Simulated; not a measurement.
# Ni5Gd, PBE: a self-consistent calculation at fixed positions

Program: an electronic-structure code (development build), plane waves with its own PAW datasets. The cell is a known structure type with other elements put in, then strained and with its atoms displaced. It was generated, and needn't be a real material.

## Input

Lengths are in Å, energies in eV and positions fractional. Keys for the starting density, mixing and convergence are left out.

```yaml
crystal:
  lattice:
    - [2.483958, 4.194572, -0.028234]
    - [-2.416336, 4.155531, 0.026816]
    - [-0.045986, -0.000684, 4.21705]
  atoms:
    - { symbol: Ni, position: [0.480726, 0.523869, 0.464991] }
    - { symbol: Ni, position: [0.527103, 0.966655, 0.502617] }
    - { symbol: Ni, position: [0.958671, 0.494539, 0.491452] }
    - { symbol: Ni, position: [0.360008, 0.311334, 0.954795] }
    - { symbol: Ni, position: [0.665417, 0.655098, 0.03856] }
    - { symbol: Gd, position: [0.037112, 0.994002, 0.001917] }
kpoints:
  mp_grid: { grid: [4, 4, 4], shift: [0.5, 0.5, 0.0] }
magnetization:
  spin_polarized: true
scf:
  occupations: { method: fermi_dirac, width: 0.0122 }
hamiltonian:
  pseudopotentials: { kind: paw }
  xc: pbe
basis:
  ecutwfc: 420
```

## Result

- Free energy: -38531.6074 eV per cell, -6421.9346 eV per atom (its zero depends on the PAW datasets)
- Energy extrapolated to zero smearing: -38531.6059 eV per cell
- Valence electrons: 108
- k-points at the start of the run: 32
- Spin: collinear
- Total spin moment of the cell: about 5.5 μB

Electrons near each atom are the smooth valence density's integral over a sphere (radii in Å: Ni 1.38, Gd 1.40). The spheres may overlap, only waves up to 11 Å⁻¹ are summed, and the values aren't ionic charges. The spin moments are the program's own, from other spheres that don't overlap.

| Atom | Electrons | Spin moment, μB |
|---|---|---|
| Ni 1 | 17.95 | -0.39 |
| Ni 2 | 17.92 | -0.39 |
| Ni 3 | 17.88 | -0.41 |
| Ni 4 | 17.70 | -0.24 |
| Ni 5 | 17.94 | -0.27 |
| Gd 6 | 15.77 | 6.92 |

Long-wave Fourier components of the smooth valence density, as its integral over the cell times exp(-iG·r), in electrons:

| h k l | d, Å | Re | Im |
|---|---|---|---|
| 1 0 0 | 4.255 | -20.6 | 3.08 |
| 0 0 1 | 4.216 | -2.90 | -3.50 |
| 0 1 0 | 4.196 | -17.0 | 3.96 |
| 1 1 0 | 4.175 | -15.9 | -8.46 |
| 1 0 -1 | 3.024 | 3.04 | -6.46 |
| 0 1 1 | 3.003 | 18.1 | -0.98 |
| 1 1 -1 | 2.967 | 18.2 | 5.42 |
| 1 0 1 | 2.967 | 14.0 | -4.14 |
| 1 1 1 | 2.966 | 4.94 | -0.61 |
| 0 1 -1 | 2.946 | 4.70 | -9.25 |
| 1 -1 0 | 2.450 | 20.4 | -1.68 |
| 2 1 0 | 2.437 | 21.2 | -13.8 |
| 1 2 0 | 2.403 | 19.8 | 4.88 |
| 1 -1 -1 | 2.139 | 37.1 | -8.59 |

This state isn't known to be the ground state.
